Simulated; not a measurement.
# Ta2CuHf, PBE: a self-consistent calculation at fixed positions

Program: an electronic-structure code (development build), plane waves with its own PAW datasets. The cell is a known structure type with other elements put in, then strained and with its atoms displaced. It was generated, and needn't be a real material.

## Input

Lengths are in Å, energies in eV and positions fractional. Keys for the starting density, mixing and convergence are left out.

```yaml
crystal:
  lattice:
    - [0.011038, 3.305136, 3.24963]
    - [3.23828, 0.033973, 3.226695]
    - [3.266683, 3.310604, 0.00557]
  atoms:
    - { symbol: Ta, position: [0.000378, 0.96576, 0.999469] }
    - { symbol: Ta, position: [0.783523, 0.738923, 0.748957] }
    - { symbol: Cu, position: [0.54276, 0.499636, 0.502455] }
    - { symbol: Hf, position: [0.246331, 0.264936, 0.263398] }
kpoints:
  mp_grid: { grid: [5, 5, 5], shift: [0.5, 0.5, 0.5] }
magnetization:
  spin_polarized: false
scf:
  occupations: { method: fermi_dirac }
  lower_state_search: "off"
hamiltonian:
  pseudopotentials: { kind: paw }
  xc: pbe
basis:
  ecutwfc: 420
```

## Result

- Free energy: -42210.0696 eV per cell, -10552.5174 eV per atom (its zero depends on the PAW datasets)
- Energy extrapolated to zero smearing: -42210.0090 eV per cell
- Valence electrons: 71
- k-points at the start of the run: 63
- Spin: not polarised

Electrons near each atom are the smooth valence density's integral over a sphere (radii in Å: Ta 1.40, Cu 1.40, Hf 1.40). The spheres may overlap, only waves up to 11 Å⁻¹ are summed, and the values aren't ionic charges.

| Atom | Electrons |
|---|---|
| Ta 1 | 11.59 |
| Ta 2 | 11.28 |
| Cu 3 | 18.67 |
| Hf 4 | 24.22 |

Long-wave Fourier components of the smooth valence density, as its integral over the cell times exp(-iG·r), in electrons:

| h k l | d, Å | Re | Im |
|---|---|---|---|
| 1 1 1 | 3.780 | -5.19 | 17.7 |
| 0 0 1 | 3.772 | -9.29 | -11.2 |
| 1 0 0 | 3.764 | -4.80 | -7.51 |
| 0 1 0 | 3.729 | -10.2 | -9.70 |
| 1 0 1 | 3.291 | -3.65 | -1.63 |
| 0 1 1 | 3.247 | -3.01 | 4.09 |
| 1 1 0 | 3.235 | -3.71 | -0.12 |
| 1 1 2 | 2.325 | 34.8 | -6.64 |
| 2 1 1 | 2.317 | 33.4 | -9.00 |
| 1 0 -1 | 2.298 | 34.9 | -2.63 |
| 1 -1 0 | 2.297 | 34.6 | -3.93 |
| 0 1 -1 | 2.297 | 35.3 | 1.31 |
| 1 2 1 | 2.285 | 33.9 | -5.31 |
| 2 1 2 | 1.989 | -7.69 | -1.89 |

This state isn't known to be the ground state.
